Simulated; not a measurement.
# Re2S, r2SCAN: a self-consistent calculation at fixed positions

Program: an electronic-structure code (development build), plane waves with its own PAW datasets. The cell is a known structure type with other elements put in, then strained and with its atoms displaced. It was generated, and needn't be a real material.

## Input

Lengths are in Å, energies in eV and positions fractional. Keys for the starting density, mixing and convergence are left out.

```yaml
crystal:
  lattice:
    - [0.047439, 3.269479, 3.281222]
    - [3.257405, 0.025879, 3.302782]
    - [3.22846, 3.262094, 0.054825]
  atoms:
    - { symbol: Re, position: [0.227969, 0.276803, 0.251466] }
    - { symbol: Re, position: [0.725609, 0.727894, 0.744326] }
    - { symbol: S, position: [0.027609, 0.933991, 0.093862] }
kpoints:
  mp_grid: { grid: [5, 5, 5], shift: [0.0, 0.5, 0.5] }
magnetization:
  spin_polarized: false
scf:
  occupations: { method: fermi_dirac, width: 0.0253 }
  lower_state_search: "off"
hamiltonian:
  pseudopotentials: { kind: paw }
  xc: r2scan
basis:
  ecutwfc: 500
```

## Result

- Free energy: -22660.5364 eV per cell, -7553.5121 eV per atom (its zero depends on the PAW datasets)
- Energy extrapolated to zero smearing: -22660.5295 eV per cell
- Valence electrons: 36
- k-points at the start of the run: 63
- Spin: not polarised

Electrons near each atom are the smooth valence density's integral over a sphere (radii in Å: Re 1.40, S 1.32). The spheres may overlap, only waves up to 11 Å⁻¹ are summed, and the values aren't ionic charges.

| Atom | Electrons |
|---|---|
| Re 1 | 13.14 |
| Re 2 | 13.18 |
| S 3 | 5.35 |

Long-wave Fourier components of the smooth valence density, as its integral over the cell times exp(-iG·r), in electrons:

| h k l | d, Å | Re | Im |
|---|---|---|---|
| 1 1 1 | 3.797 | 6.94 | -0.62 |
| 0 1 0 | 3.757 | -0.02 | 1.41 |
| 1 0 0 | 3.723 | 3.18 | -0.58 |
| 0 0 1 | 3.712 | 2.30 | -1.84 |
| 1 1 0 | 3.264 | -14.5 | -1.55 |
| 1 0 1 | 3.253 | -15.3 | -4.89 |
| 0 1 1 | 3.219 | -14.4 | -0.47 |
| 1 2 1 | 2.319 | 12.3 | 1.46 |
| 2 1 1 | 2.316 | 12.2 | 2.62 |
| 1 1 2 | 2.294 | 11.9 | 0.76 |
| 0 1 -1 | 2.292 | 12.1 | 0.77 |
| 1 -1 0 | 2.281 | 12.2 | 1.10 |
| 1 0 -1 | 2.265 | 12.4 | 2.00 |
| 2 2 1 | 1.984 | -2.27 | -0.86 |

This state isn't known to be the ground state.
